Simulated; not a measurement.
# Cr2O2S4Nd2, PBE: a self-consistent calculation at fixed positions

Program: an electronic-structure code (development build), plane waves with its own PAW datasets. The cell matches entry 1530999 of the Crystallography Open Database, at 1.042 times its volume per atom.

## Input

Lengths are in Å, energies in eV and positions fractional. Keys for the starting density, mixing and convergence are left out.

```yaml
crystal:
  lattice:
    - [0.0, 0.0, 3.72104]
    - [0.027923, -7.999679, 0.0]
    - [5.794481, 0.0, 1.86052]
  atoms:
    - { symbol: Cr, position: [0.5, 0.5, 0.0] }
    - { symbol: Cr, position: [0.0, 0.0, 0.0] }
    - { symbol: O, position: [0.834, 0.939, 0.332] }
    - { symbol: O, position: [0.166, 0.061, 0.668] }
    - { symbol: S, position: [0.5444, 0.8014, 0.9112] }
    - { symbol: S, position: [0.4556, 0.1986, 0.0888] }
    - { symbol: Nd, position: [0.26579, 0.79306, 0.46842] }
    - { symbol: Nd, position: [0.73421, 0.20694, 0.53158] }
    - { symbol: S, position: [0.8634, 0.5303, 0.2732] }
    - { symbol: S, position: [0.1366, 0.4697, 0.7268] }
kpoints:
  mp_grid: { grid: [5, 3, 3], shift: [0.0, 0.5, 0.5] }
magnetization:
  spin_polarized: false
scf:
  occupations: { method: fermi_dirac }
  lower_state_search: "off"
hamiltonian:
  pseudopotentials: { kind: paw }
  xc: pbe
basis:
  ecutwfc: 420
```

## Result

- Free energy: -26168.8845 eV per cell, -2616.8885 eV per atom (its zero depends on the PAW datasets)
- Energy extrapolated to zero smearing: -26168.1361 eV per cell
- Valence electrons: 92
- k-points at the start of the run: 23
- Spin: not polarised

Electrons near each atom are the smooth valence density's integral over a sphere (radii in Å: Cr 1.40, O 0.95, S 1.32, Nd 1.40). The spheres may overlap, only waves up to 11 Å⁻¹ are summed, and the values aren't ionic charges.

| Atom | Electrons |
|---|---|
| Cr 1 | 13.30 |
| Cr 2 | 13.50 |
| O 3 | 5.68 |
| O 4 | 5.68 |
| S 5 | 5.35 |
| S 6 | 5.35 |
| Nd 7 | 11.51 |
| Nd 8 | 11.51 |
| S 9 | 5.34 |
| S 10 | 5.34 |

Long-wave Fourier components of the smooth valence density, as its integral over the cell times exp(-iG·r), in electrons:

| h k l | d, Å | Re | Im |
|---|---|---|---|
| 0 1 0 | 8.000 | 10.1 | 0.00 |
| 0 0 1 | 5.794 | 4.39 | 0.00 |
| 0 1 1 | 4.700 | -1.98 | 0.00 |
| 0 1 -1 | 4.685 | -11.0 | 0.00 |
| 0 2 0 | 4.000 | 15.2 | 0.00 |
| 1 0 0 | 3.543 | 1.36 | 0.00 |
| 1 0 1 | 3.543 | 1.36 | 0.00 |
| 0 2 1 | 3.297 | 26.6 | 0.00 |
| 0 2 -1 | 3.286 | 20.6 | 0.00 |
| 1 1 1 | 3.241 | 9.64 | 0.00 |
| 1 -1 0 | 3.241 | 9.64 | 0.00 |
| 1 1 0 | 3.238 | 26.1 | 0.00 |
| 1 -1 1 | 3.238 | 26.1 | 0.00 |
| 0 0 2 | 2.897 | 22.7 | 0.00 |

This state isn't known to be the ground state.
